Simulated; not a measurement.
# O6Sr2GdRe, PBE +U: a self-consistent calculation at fixed positions

Program: an electronic-structure code (development build), plane waves with its own PAW datasets. The cell is strained, with displaced atoms. It was generated, and needn't be a real material.

## Input

Lengths are in Å, energies in eV and positions fractional. Keys for the starting density, mixing and convergence are left out.

```yaml
crystal:
  lattice:
    - [0.162185, 4.028187, 4.263496]
    - [4.419993, 0.047983, 4.377698]
    - [4.321685, 4.044081, 0.146291]
  atoms:
    - { symbol: O, position: [0.756104, 0.254589, 0.254564] }
    - { symbol: O, position: [0.277215, 0.754476, 0.226506] }
    - { symbol: O, position: [0.242068, 0.755102, 0.747002] }
    - { symbol: O, position: [0.753415, 0.259337, 0.748922] }
    - { symbol: O, position: [0.251028, 0.256543, 0.753732] }
    - { symbol: O, position: [0.758039, 0.720297, 0.280976] }
    - { symbol: Sr, position: [0.244291, 0.273986, 0.249365] }
    - { symbol: Sr, position: [0.739558, 0.754006, 0.75714] }
    - { symbol: Gd, position: [0.519604, 0.496828, 0.492767] }
    - { symbol: Re, position: [0.986003, 0.021816, 0.97896] }
kpoints:
  mp_grid: { grid: [4, 4, 4], shift: [0.0, 0.0, 0.0] }
magnetization:
  spin_polarized: true
scf:
  occupations: { method: fermi_dirac }
hamiltonian:
  pseudopotentials: { kind: paw }
  xc: pbe
  hubbard:
    projectors: all-electron-ortho-atomic
    sites: [{ species: Gd, l: f, u_eff: 4.71 }]
basis:
  ecutwfc: 420
```

## Result

- Free energy: -30699.8194 eV per cell, -3069.9819 eV per atom (its zero depends on the PAW datasets)
- Energy extrapolated to zero smearing: -30699.7753 eV per cell
- Valence electrons: 89
- k-points at the start of the run: 36
- Spin: collinear
- Total spin moment of the cell: about 5.0 μB

Electrons near each atom are the smooth valence density's integral over a sphere (radii in Å: O 0.95, Sr 1.40, Gd 1.40, Re 1.40). The spheres may overlap, only waves up to 11 Å⁻¹ are summed, and the values aren't ionic charges. The spin moments are the program's own, from other spheres that don't overlap.

| Atom | Electrons | Spin moment, μB |
|---|---|---|
| O 1 | 5.67 | -0.04 |
| O 2 | 5.69 | -0.01 |
| O 3 | 5.63 | -0.06 |
| O 4 | 5.85 | -0.06 |
| O 5 | 5.64 | -0.05 |
| O 6 | 5.70 | -0.02 |
| Sr 7 | 7.95 | 0.00 |
| Sr 8 | 7.95 | 0.00 |
| Gd 9 | 16.80 | 6.58 |
| Re 10 | 13.64 | -0.77 |

Eigenvalues of the Hubbard occupation matrices (spin up; spin down):

- Gd 9 4f: 0.99 0.99 0.99 1.00 1.00 1.00 1.00; 0.00 0.01 0.01 0.01 0.02 0.03 0.03

Long-wave Fourier components of the smooth valence density, as its integral over the cell times exp(-iG·r), in electrons:

| h k l | d, Å | Re | Im |
|---|---|---|---|
| 1 1 1 | 4.955 | -2.69 | 1.63 |
| 0 1 0 | 4.878 | -5.14 | -1.73 |
| 0 0 1 | 4.740 | -2.92 | 0.89 |
| 1 0 0 | 4.716 | -2.97 | 2.65 |
| 0 1 1 | 4.283 | 21.8 | 2.58 |
| 1 1 0 | 4.242 | 21.6 | -3.63 |
| 1 0 1 | 4.012 | 20.9 | -0.37 |
| 1 2 1 | 3.110 | 19.3 | -2.75 |
| 1 1 2 | 2.950 | 18.0 | -0.51 |
| 1 0 -1 | 2.926 | 17.7 | -3.78 |
| 2 1 1 | 2.925 | 18.0 | 1.48 |
| 1 -1 0 | 2.906 | 17.6 | 0.77 |
| 0 1 -1 | 2.904 | 18.1 | -3.67 |
| 1 2 2 | 2.622 | -1.83 | 0.59 |

This state isn't known to be the ground state.
